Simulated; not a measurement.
# ONH3, r2SCAN: a self-consistent calculation at fixed positions

Program: an electronic-structure code (development build), plane waves with its own PAW datasets. The system is an isolated atom, molecule or cluster in a periodic box.

## Input

Lengths are in Å, energies in eV and positions fractional. Keys for the starting density, mixing and convergence are left out.

```yaml
crystal:
  lattice:
    - [13.315017, 0.0, 0.0]
    - [0.0, 12.939276, 0.0]
    - [0.0, 0.0, 13.605812]
  atoms:
    - { symbol: O, position: [0.471303758, 0.444726535, 0.509798659] }
    - { symbol: "N", position: [0.492514061, 0.548663053, 0.479016312] }
    - { symbol: H, position: [0.432176623, 0.462119959, 0.577060214] }
    - { symbol: H, position: [0.567823377, 0.539012012, 0.448481949] }
    - { symbol: H, position: [0.443347262, 0.555273465, 0.422939786] }
kpoints:
  mp_grid: { grid: [1, 1, 1], shift: [0.0, 0.0, 0.0] }
magnetization:
  spin_polarized: false
scf:
  occupations: { method: fixed }
  lower_state_search: "off"
hamiltonian:
  pseudopotentials: { kind: paw }
  xc: r2scan
basis:
  ecutwfc: 500
```

## Result

- Free energy: -999.0949 eV per cell, -199.8190 eV per atom (its zero depends on the PAW datasets)
- Valence electrons: 14
- k-points at the start of the run: 1
- Spin: not polarised

Electrons near each atom are the smooth valence density's integral over a sphere (radii in Å: O 0.95, N 1.02, H 0.66). The spheres may overlap, only waves up to 11 Å⁻¹ are summed, and the values aren't ionic charges.

| Atom | Electrons |
|---|---|
| O 1 | 5.83 |
| N 2 | 5.39 |
| H 3 | 0.82 |
| H 4 | 0.85 |
| H 5 | 1.00 |

Long-wave Fourier components of the smooth valence density, as its integral over the cell times exp(-iG·r), in electrons:

| h k l | d, Å | Re | Im |
|---|---|---|---|
| 0 0 1 | 13.606 | -13.4 | -0.56 |
| 1 0 0 | 13.315 | -13.4 | -1.60 |
| 0 1 0 | 12.939 | -12.9 | -0.24 |
| 1 0 1 | 9.516 | 13.0 | 2.06 |
| 1 0 -1 | 9.516 | 12.8 | 0.99 |
| 0 1 1 | 9.376 | 13.0 | 0.80 |
| 0 1 -1 | 9.376 | 11.9 | -0.25 |
| 1 1 0 | 9.279 | 12.1 | 1.70 |
| 1 -1 0 | 9.279 | 12.8 | 1.24 |
| 1 1 1 | 7.666 | -12.2 | -2.23 |
| 1 1 -1 | 7.666 | -10.9 | -1.09 |
| 1 -1 1 | 7.666 | -11.9 | -1.57 |
| 1 -1 -1 | 7.666 | -12.7 | -0.71 |
| 0 0 2 | 6.803 | 11.9 | 0.99 |

This state isn't known to be the ground state.
